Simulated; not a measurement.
# Li9Tb3Cd6, PBE: a self-consistent calculation at fixed positions

Program: an electronic-structure code (development build), plane waves with its own PAW datasets. The cell is a slab in vacuum. It was generated, and needn't be a real material.

## Input

Lengths are in Å, energies in eV and positions fractional. Keys for the starting density, mixing and convergence are left out.

```yaml
crystal:
  lattice:
    - [6.850897, 0.0, 0.0]
    - [0.003161, -4.324447, 0.0]
    - [0.0, 0.0, 24.191425]
  atoms:
    - { symbol: Li, position: [0.670423, 0.402535, 0.075031] }
    - { symbol: Li, position: [0.675058, 0.929011, 0.228842] }
    - { symbol: Li, position: [0.665474, 0.411228, 0.391389] }
    - { symbol: Li, position: [0.330018, 0.865094, 0.128545] }
    - { symbol: Li, position: [0.341543, 0.446549, 0.286364] }
    - { symbol: Li, position: [0.36054, 0.892959, 0.434023] }
    - { symbol: Li, position: [0.516405, 0.884603, 0.02666] }
    - { symbol: Li, position: [0.536404, 0.445996, 0.174342] }
    - { symbol: Li, position: [0.496965, 0.94783, 0.334207] }
    - { symbol: Tb, position: [0.989281, 0.909183, 0.028596] }
    - { symbol: Tb, position: [0.999287, 0.410153, 0.180423] }
    - { symbol: Tb, position: [0.976864, 0.873952, 0.334053] }
    - { symbol: Cd, position: [0.218645, 0.406133, 0.072172] }
    - { symbol: Cd, position: [0.218948, 0.938656, 0.236675] }
    - { symbol: Cd, position: [0.232406, 0.385509, 0.388515] }
    - { symbol: Cd, position: [0.740978, 0.987336, 0.132551] }
    - { symbol: Cd, position: [0.763404, 0.39916, 0.274119] }
    - { symbol: Cd, position: [0.738934, 0.962983, 0.426881] }
kpoints:
  mp_grid: { grid: [3, 4, 1], shift: [0.0, 0.0, 0.0] }
magnetization:
  spin_polarized: false
scf:
  occupations: { method: fermi_dirac }
  lower_state_search: "off"
hamiltonian:
  pseudopotentials: { kind: paw }
  xc: pbe
basis:
  ecutwfc: 420
```

## Result

- Free energy: -81181.8676 eV per cell, -4510.1038 eV per atom (its zero depends on the PAW datasets)
- Energy extrapolated to zero smearing: -81180.4737 eV per cell
- Valence electrons: 204
- k-points at the start of the run: 7
- Spin: not polarised

Electrons near each atom are the smooth valence density's integral over a sphere (radii in Å: Li 1.40, Tb 1.40, Cd 1.40). The spheres may overlap, only waves up to 11 Å⁻¹ are summed, and the values aren't ionic charges.

| Atom | Electrons |
|---|---|
| Li 1 | 2.89 |
| Li 2 | 3.09 |
| Li 3 | 3.08 |
| Li 4 | 2.83 |
| Li 5 | 2.85 |
| Li 6 | 2.70 |
| Li 7 | 2.52 |
| Li 8 | 2.78 |
| Li 9 | 2.74 |
| Tb 10 | 16.88 |
| Tb 11 | 16.97 |
| Tb 12 | 16.95 |
| Cd 13 | 18.91 |
| Cd 14 | 18.91 |
| Cd 15 | 18.82 |
| Cd 16 | 18.98 |
| Cd 17 | 18.96 |
| Cd 18 | 18.84 |

Long-wave Fourier components of the smooth valence density, as its integral over the cell times exp(-iG·r), in electrons:

| h k l | d, Å | Re | Im |
|---|---|---|---|
| 0 0 1 | 24.191 | 16.1 | -139 |
| 0 0 2 | 12.096 | -17.8 | -2.64 |
| 0 0 3 | 8.064 | 15.7 | -39.8 |
| 1 0 0 | 6.851 | 42.9 | 5.60 |
| 1 0 1 | 6.592 | 20.8 | -37.4 |
| 1 0 -1 | 6.592 | 10.3 | 19.9 |
| 0 0 4 | 6.048 | -13.4 | -4.72 |
| 1 0 2 | 5.961 | -7.14 | -9.53 |
| 1 0 -2 | 5.961 | -4.09 | 0.73 |
| 1 0 3 | 5.221 | 11.9 | -13.3 |
| 1 0 -3 | 5.221 | 16.4 | -14.0 |
| 0 0 5 | 4.838 | 18.8 | -24.9 |
| 1 0 4 | 4.534 | -7.09 | -13.6 |
| 1 0 -4 | 4.534 | 17.1 | 7.71 |

This state isn't known to be the ground state.
